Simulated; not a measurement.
# O4S2Tb4, BLYP: a self-consistent calculation at fixed positions

Program: an electronic-structure code (development build), plane waves with its own PAW datasets. The cell is a known structure type with other elements put in, at an estimated volume. It was generated, and needn't be a real material.

## Input

Lengths are in Å, energies in eV and positions fractional. Keys for the starting density, mixing and convergence are left out.

```yaml
crystal:
  lattice:
    - [1.89771802, 3.28694006, 0.0]
    - [-1.89771802, 3.28694006, 0.0]
    - [0.0, 0.0, 13.50012985]
  atoms:
    - { symbol: O, position: [0.3333, 0.3334, 0.0661] }
    - { symbol: O, position: [0.6666, 0.6667, 0.5661] }
    - { symbol: O, position: [0.3333, 0.3334, 0.4339] }
    - { symbol: O, position: [0.6667, 0.6667, 0.9339] }
    - { symbol: S, position: [0.0, 0.0, 0.25] }
    - { symbol: S, position: [0.0, 0.0, 0.75] }
    - { symbol: Tb, position: [0.3333, 0.3334, 0.89298] }
    - { symbol: Tb, position: [0.6666, 0.6667, 0.39298] }
    - { symbol: Tb, position: [0.3333, 0.3334, 0.60702] }
    - { symbol: Tb, position: [0.6667, 0.6667, 0.10702] }
kpoints:
  mp_grid: { grid: [6, 6, 2], shift: [0.0, 0.0, 0.5] }
magnetization:
  spin_polarized: false
scf:
  occupations: { method: gaussian, width: 0.0254 }
  lower_state_search: "off"
hamiltonian:
  pseudopotentials: { kind: paw }
  xc: blyp
basis:
  ecutwfc: 420
```

## Result

- Free energy: -43951.7317 eV per cell, -4395.1732 eV per atom (its zero depends on the PAW datasets)
- Energy extrapolated to zero smearing: -43951.7317 eV per cell
- Valence electrons: 112
- k-points at the start of the run: 21
- Spin: not polarised

Electrons near each atom are the smooth valence density's integral over a sphere (radii in Å: O 0.95, S 1.32, Tb 1.40). The spheres may overlap, only waves up to 11 Å⁻¹ are summed, and the values aren't ionic charges.

| Atom | Electrons |
|---|---|
| O 1 | 5.73 |
| O 2 | 5.72 |
| O 3 | 5.73 |
| O 4 | 5.72 |
| S 5 | 5.40 |
| S 6 | 5.40 |
| Tb 7 | 16.94 |
| Tb 8 | 16.94 |
| Tb 9 | 16.94 |
| Tb 10 | 16.94 |

Long-wave Fourier components of the smooth valence density, as the integral over the cell of the density times exp(-iG·r), in electrons:

| h k l | d, Å | Re | Im |
|---|---|---|---|
| 0 0 2 | 6.750 | 20.0 | 0.00 |
| 0 0 4 | 3.375 | -40.6 | 0.00 |
| 0 1 0 | 3.287 | -28.3 | 0.02 |
| 1 1 0 | 3.287 | -28.3 | 0.00 |
| 1 0 0 | 3.287 | -28.3 | 0.00 |
| 0 1 1 | 3.194 | 19.6 | 0.00 |
| 0 1 -1 | 3.194 | -19.6 | 0.00 |
| 1 1 1 | 3.194 | -19.6 | -0.01 |
| 1 1 -1 | 3.194 | 19.6 | 0.01 |
| 1 0 1 | 3.194 | 19.6 | -0.01 |
| 1 0 -1 | 3.194 | -19.6 | 0.01 |
| 0 1 2 | 2.955 | -16.6 | 0.02 |
| 0 1 -2 | 2.955 | -16.6 | 0.02 |
| 1 0 2 | 2.955 | -16.6 | 0.00 |

This state isn't known to be the ground state. Spin polarisation was switched off, and a magnetic state may lie much lower.
